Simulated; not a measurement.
# VK3O8C, r2SCAN: a self-consistent calculation at fixed positions

Program: an electronic-structure code (development build), plane waves with its own PAW datasets. The cell is strained, with displaced atoms. It was generated, and needn't be a real material.

## Input

Lengths are in Å, energies in eV and positions fractional. Keys for the starting density, mixing and convergence are left out.

```yaml
crystal:
  lattice:
    - [4.59441833, 4.85763725, -0.00813171]
    - [4.50110892, -4.76730869, -0.09650161]
    - [3.12846242, -0.01417922, -4.68322286]
  atoms:
    - { symbol: V, position: [0.41414014, 0.41649037, 0.79405301] }
    - { symbol: K, position: [0.00500066, 0.00519083, 0.71930665] }
    - { symbol: K, position: [0.77372903, 0.33307453, 0.15972333] }
    - { symbol: K, position: [0.33512722, 0.76634927, 0.16058791] }
    - { symbol: O, position: [0.30960987, 0.3073526, 0.13746728] }
    - { symbol: O, position: [0.66685327, 0.66471519, 0.72587071] }
    - { symbol: O, position: [0.6634686, 0.66833267, 0.33468342] }
    - { symbol: O, position: [0.92252207, 0.92059573, 0.3003072] }
    - { symbol: O, position: [0.44567084, 0.16277858, 0.71054631] }
    - { symbol: O, position: [0.16390991, 0.44138317, 0.71378261] }
    - { symbol: O, position: [0.64540202, 0.23417595, 0.73672969] }
    - { symbol: O, position: [0.23611496, 0.64690551, 0.73040709] }
    - { symbol: C, position: [0.75033589, 0.75560071, 0.44973274] }
kpoints:
  mp_grid: { grid: [3, 3, 4], shift: [0.5, 0.0, 0.5] }
magnetization:
  spin_polarized: false
scf:
  occupations: { method: fermi_dirac }
  lower_state_search: "off"
hamiltonian:
  pseudopotentials: { kind: paw }
  xc: r2scan
basis:
  ecutwfc: 500
```

## Result

- Free energy: -12347.3143 eV per cell, -949.7934 eV per atom (its zero depends on the PAW datasets)
- Energy extrapolated to zero smearing: -12347.3143 eV per cell
- Valence electrons: 92
- k-points at the start of the run: 18
- Spin: not polarised

Electrons near each atom are the smooth valence density's integral over a sphere (radii in Å: V 1.40, K 1.40, O 0.95, C 1.06). The spheres may overlap, only waves up to 11 Å⁻¹ are summed, and the values aren't ionic charges.

| Atom | Electrons |
|---|---|
| V 1 | 14.08 |
| K 2 | 7.82 |
| K 3 | 7.84 |
| K 4 | 7.85 |
| O 5 | 5.75 |
| O 6 | 5.99 |
| O 7 | 6.00 |
| O 8 | 5.98 |
| O 9 | 5.70 |
| O 10 | 5.73 |
| O 11 | 5.67 |
| O 12 | 5.69 |
| C 13 | 6.11 |

Long-wave Fourier components of the smooth valence density, as the integral over the cell of the density times exp(-iG·r), in electrons:

| h k l | d, Å | Re | Im |
|---|---|---|---|
| 1 0 0 | 5.996 | -12.9 | -2.44 |
| 0 1 0 | 5.841 | -12.8 | -2.31 |
| 0 1 1 | 4.859 | 6.90 | -17.6 |
| 1 0 1 | 4.846 | 7.02 | -17.2 |
| 1 -1 0 | 4.811 | 18.3 | 0.63 |
| 0 0 1 | 4.646 | 0.75 | 16.4 |
| 1 1 1 | 4.363 | -13.0 | 2.46 |
| 1 1 0 | 3.752 | 11.3 | 12.2 |
| 1 -1 -1 | 3.375 | -6.74 | -4.49 |
| 1 -1 1 | 3.311 | -6.26 | 4.44 |
| 2 0 1 | 3.254 | 7.97 | 21.4 |
| 0 2 1 | 3.211 | 7.67 | 21.6 |
| 1 0 -1 | 3.076 | -13.8 | -0.03 |
| 0 1 -1 | 3.030 | -14.0 | -0.34 |

This state isn't known to be the ground state.
